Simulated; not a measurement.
# GeRh, PBE: a self-consistent calculation at fixed positions

Program: an electronic-structure code (development build), plane waves with its own PAW datasets. The cell is a known structure type with other elements put in, then strained and with its atoms displaced. It was generated, and needn't be a real material.

## Input

Lengths are in Å, energies in eV and positions fractional. Keys for the starting density, mixing and convergence are left out.

```yaml
crystal:
  lattice:
    - [2.997557, 0.009162, -0.014718]
    - [0.009162, 3.023523, -0.003415]
    - [-0.014718, -0.003415, 2.95336]
  atoms:
    - { symbol: Ge, position: [0.515647, 0.505571, 0.505752] }
    - { symbol: Rh, position: [0.999821, 0.097546, 0.031507] }
kpoints:
  mp_grid: { grid: [6, 6, 6], shift: [0.0, 0.0, 0.0] }
magnetization:
  spin_polarized: false
scf:
  occupations: { method: fermi_dirac }
  lower_state_search: "off"
hamiltonian:
  pseudopotentials: { kind: paw }
  xc: pbe
basis:
  ecutwfc: 420
```

## Result

- Free energy: -10698.1380 eV per cell, -5349.0690 eV per atom (its zero depends on the PAW datasets)
- Energy extrapolated to zero smearing: -10698.1100 eV per cell
- Valence electrons: 31
- k-points at the start of the run: 112
- Spin: not polarised

Electrons near each atom are the smooth valence density's integral over a sphere (radii in Å: Ge 1.40, Rh 1.40). The spheres may overlap, only waves up to 11 Å⁻¹ are summed, and the values aren't ionic charges.

| Atom | Electrons |
|---|---|
| Ge 1 | 13.48 |
| Rh 2 | 16.66 |

Long-wave Fourier components of the smooth valence density, as its integral over the cell times exp(-iG·r), in electrons:

| h k l | d, Å | Re | Im |
|---|---|---|---|
| 0 1 0 | 3.023 | -0.87 | -5.93 |
| 1 0 0 | 2.997 | 1.15 | 0.97 |
| 0 0 1 | 2.953 | 0.85 | -1.76 |
| 1 1 0 | 2.135 | 13.6 | -5.25 |
| 1 -1 0 | 2.122 | 13.5 | 3.73 |
| 0 1 -1 | 2.115 | 14.2 | -2.93 |
| 1 0 -1 | 2.114 | 14.7 | 0.97 |
| 0 1 1 | 2.110 | 12.5 | -5.80 |
| 1 0 1 | 2.093 | 14.5 | -2.41 |
| 1 1 -1 | 1.737 | -1.66 | -1.47 |
| 1 -1 -1 | 1.728 | -2.88 | 3.92 |
| 1 1 1 | 1.723 | -2.78 | -2.64 |
| 1 -1 1 | 1.719 | -1.69 | 2.70 |
| 0 2 0 | 1.512 | 6.94 | -3.99 |

This state isn't known to be the ground state.
